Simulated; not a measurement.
# HSiGaCa, PBEsol with spin-orbit coupling: a self-consistent calculation at fixed positions

Program: an electronic-structure code (development build), plane waves with its own PAW datasets. The cell matches entry 4124017 of the Crystallography Open Database, at 1.029 times its volume per atom.

## Input

Lengths are in Å, energies in eV and positions fractional. Keys for the starting density, mixing and convergence are left out.

```yaml
crystal:
  lattice:
    - [4.130672, 0.0, 0.0]
    - [-2.065336, 3.57727, 0.0]
    - [0.0, 0.0, 4.808869]
  atoms:
    - { symbol: H, position: [0.6667, 0.3333, 0.925] }
    - { symbol: Si, position: [0.3333, 0.6667, 0.4337] }
    - { symbol: Ga, position: [0.6667, 0.3333, 0.5568] }
    - { symbol: Ca, position: [0.0, 0.0, 0.0] }
kpoints:
  mp_grid: { grid: [5, 5, 4], shift: [0.0, 0.0, 0.5] }
magnetization:
  noncollinear: true
  spin_orbit: true
scf:
  occupations: { method: fermi_dirac }
hamiltonian:
  pseudopotentials: { kind: paw_fr }
  xc: pbesol
basis:
  ecutwfc: 420
```

## Result

- Free energy: -6175.7666 eV per cell, -1543.9417 eV per atom (its zero depends on the PAW datasets)
- Energy extrapolated to zero smearing: -6175.7646 eV per cell
- Valence electrons: 28
- k-points at the start of the run: 30
- Spin: spinor wavefunctions, with every site's spin moment under 0.01 μB

Electrons near each atom are the smooth valence density's integral over a sphere (radii in Å: H 0.66, Si 1.40, Ga 1.40, Ca 1.40). The spheres may overlap, only waves up to 11 Å⁻¹ are summed, and the values aren't ionic charges.

| Atom | Electrons |
|---|---|
| H 1 | 0.65 |
| Si 2 | 3.34 |
| Ga 3 | 12.28 |
| Ca 4 | 8.44 |

Long-wave Fourier components of the smooth valence density, as its integral over the cell times exp(-iG·r), in electrons:

| h k l | d, Å | Re | Im |
|---|---|---|---|
| 0 0 1 | 4.809 | -4.27 | 3.22 |
| 1 0 0 | 3.577 | 0.14 | 7.79 |
| 0 1 0 | 3.577 | 0.14 | -7.79 |
| 1 -1 0 | 3.577 | 0.13 | -7.78 |
| 0 1 1 | 2.870 | 12.9 | 4.44 |
| 0 1 -1 | 2.870 | 6.35 | 7.43 |
| 1 0 1 | 2.870 | 6.35 | -7.43 |
| 1 0 -1 | 2.870 | 12.9 | -4.44 |
| 1 -1 1 | 2.870 | 12.9 | 4.44 |
| 1 -1 -1 | 2.870 | 6.35 | 7.43 |
| 0 0 2 | 2.404 | 11.2 | -4.46 |
| 1 1 0 | 2.065 | 11.3 | 0.00 |
| 1 -2 0 | 2.065 | 11.3 | 0.00 |
| 2 -1 0 | 2.065 | 11.3 | 0.00 |

This state isn't known to be the ground state.
